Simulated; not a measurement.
# Na4Hg4, LDA with spin-orbit coupling: a self-consistent calculation at fixed positions

Program: an electronic-structure code (development build), plane waves with its own PAW datasets. The cell is a crystal's, with a point defect. It was generated, and needn't be a real material.

## Input

Lengths are in Å, energies in eV and positions fractional. Keys for the starting density, mixing and convergence are left out.

```yaml
crystal:
  lattice:
    - [3.612016, 5.540023, 0.009009]
    - [3.72074, -5.612472, 0.022941]
    - [-0.023151, 0.006727, -5.33935]
  atoms:
    - { symbol: Na, position: [0.359248, 0.604143, 0.722551] }
    - { symbol: Na, position: [0.628278, 0.389327, 0.254398] }
    - { symbol: Na, position: [0.292726, 0.120173, 0.736893] }
    - { symbol: Hg, position: [0.693504, 0.885073, 0.250757] }
    - { symbol: Hg, position: [0.123122, 0.284618, 0.219697] }
    - { symbol: Hg, position: [0.862369, 0.695233, 0.758128] }
    - { symbol: Na, position: [0.819494, 0.170344, 0.759129] }
    - { symbol: Hg, position: [0.191744, 0.821088, 0.254364] }
kpoints:
  mp_grid: { grid: [3, 3, 4], shift: [0.5, 0.0, 0.5] }
magnetization:
  noncollinear: true
  spin_orbit: true
scf:
  occupations: { method: fermi_dirac }
hamiltonian:
  pseudopotentials: { kind: paw_fr }
  xc: lda
basis:
  ecutwfc: 420
```

## Result

- Free energy: -60113.6883 eV per cell, -7514.2110 eV per atom (its zero depends on the PAW datasets)
- Energy extrapolated to zero smearing: -60113.6417 eV per cell
- Valence electrons: 116
- k-points at the start of the run: 18
- Spin: spinor wavefunctions, with every site's spin moment under 0.01 μB

Electrons near each atom are the smooth valence density's integral over a sphere (radii in Å: Na 1.40, Hg 1.40). The spheres may overlap, only waves up to 11 Å⁻¹ are summed, and the values aren't ionic charges.

| Atom | Electrons |
|---|---|
| Na 1 | 8.24 |
| Na 2 | 8.24 |
| Na 3 | 8.29 |
| Hg 4 | 18.52 |
| Hg 5 | 18.54 |
| Hg 6 | 18.52 |
| Na 7 | 8.27 |
| Hg 8 | 18.49 |

Long-wave Fourier components of the smooth valence density, as its integral over the cell times exp(-iG·r), in electrons:

| h k l | d, Å | Re | Im |
|---|---|---|---|
| 0 1 0 | 6.182 | 8.26 | 14.2 |
| 1 0 0 | 6.072 | 14.8 | 0.25 |
| 1 -1 0 | 5.575 | 11.9 | 2.69 |
| 0 0 1 | 5.339 | 1.78 | -18.2 |
| 0 1 -1 | 4.058 | 2.61 | 8.07 |
| 0 1 1 | 4.024 | -3.01 | -14.3 |
| 1 0 -1 | 4.021 | 14.4 | -0.04 |
| 1 0 1 | 3.998 | -6.90 | 1.42 |
| 1 -1 1 | 3.861 | 16.1 | 5.21 |
| 1 -1 -1 | 3.852 | -13.0 | -1.61 |
| 1 1 0 | 3.666 | -8.82 | 0.40 |
| 1 -2 0 | 3.342 | -19.3 | 9.43 |
| 2 -1 0 | 3.289 | -3.36 | 3.73 |
| 0 2 0 | 3.091 | -28.1 | 7.66 |

This state isn't known to be the ground state.
